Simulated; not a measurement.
# Cl6B2, PBEsol: a self-consistent calculation at fixed positions

Program: an electronic-structure code (development build), plane waves with its own PAW datasets. The cell is a known structure type with other elements put in, at an estimated volume. It was generated, and needn't be a real material.

## Input

Lengths are in Å, energies in eV and positions fractional. Keys for the starting density, mixing and convergence are left out.

```yaml
crystal:
  lattice:
    - [5.99147, 0.0, 0.0]
    - [-2.995735, 5.188766, 0.0]
    - [-2.995735, 1.729589, 6.21015]
  atoms:
    - { symbol: Cl, position: [0.40607, 0.24044, 0.25734] }
    - { symbol: Cl, position: [0.75956, 0.90829, 0.25734] }
    - { symbol: Cl, position: [0.09171, 0.59393, 0.25734] }
    - { symbol: Cl, position: [0.59393, 0.75956, 0.74266] }
    - { symbol: Cl, position: [0.24044, 0.09171, 0.74266] }
    - { symbol: Cl, position: [0.90829, 0.40607, 0.74266] }
    - { symbol: B, position: [0.05252, 0.94748, 0.15756] }
    - { symbol: B, position: [0.94748, 0.05252, 0.84244] }
kpoints:
  mp_grid: { grid: [4, 4, 3], shift: [0.5, 0.5, 0.0] }
magnetization:
  spin_polarized: false
scf:
  occupations: { method: fermi_dirac }
  lower_state_search: "off"
hamiltonian:
  pseudopotentials: { kind: paw }
  xc: pbesol
basis:
  ecutwfc: 420
```

## Result

- Free energy: -6672.3115 eV per cell, -834.0389 eV per atom (its zero depends on the PAW datasets)
- Energy extrapolated to zero smearing: -6672.2128 eV per cell
- Valence electrons: 48
- k-points at the start of the run: 24
- Spin: not polarised

Electrons near each atom are the smooth valence density's integral over a sphere (radii in Å: Cl 1.28, B 1.15). The spheres may overlap, only waves up to 11 Å⁻¹ are summed, and the values aren't ionic charges.

| Atom | Electrons |
|---|---|
| Cl 1 | 6.07 |
| Cl 2 | 6.07 |
| Cl 3 | 6.07 |
| Cl 4 | 6.07 |
| Cl 5 | 6.07 |
| Cl 6 | 6.07 |
| B 7 | 2.55 |
| B 8 | 2.55 |

Long-wave Fourier components of the smooth valence density, as its integral over the cell times exp(-iG·r), in electrons:

| h k l | d, Å | Re | Im |
|---|---|---|---|
| 0 0 1 | 6.210 | 0.98 | 0.00 |
| 1 0 0 | 4.998 | 4.61 | 0.00 |
| 1 -1 -1 | 4.998 | 4.61 | 0.00 |
| 0 1 0 | 4.998 | 4.61 | 0.00 |
| 1 0 -1 | 4.533 | 3.99 | 0.00 |
| 0 1 1 | 4.533 | 3.99 | 0.00 |
| 1 -1 0 | 4.533 | 3.99 | 0.00 |
| 1 0 1 | 3.466 | -0.23 | 0.00 |
| 1 -1 -2 | 3.466 | -0.23 | 0.00 |
| 0 1 -1 | 3.466 | -0.23 | 0.00 |
| 0 0 2 | 3.105 | -22.3 | 0.00 |
| 0 1 2 | 3.027 | -0.77 | 0.00 |
| 1 0 -2 | 3.027 | -0.77 | 0.00 |
| 1 -1 1 | 3.027 | -0.77 | 0.00 |

This state isn't known to be the ground state.
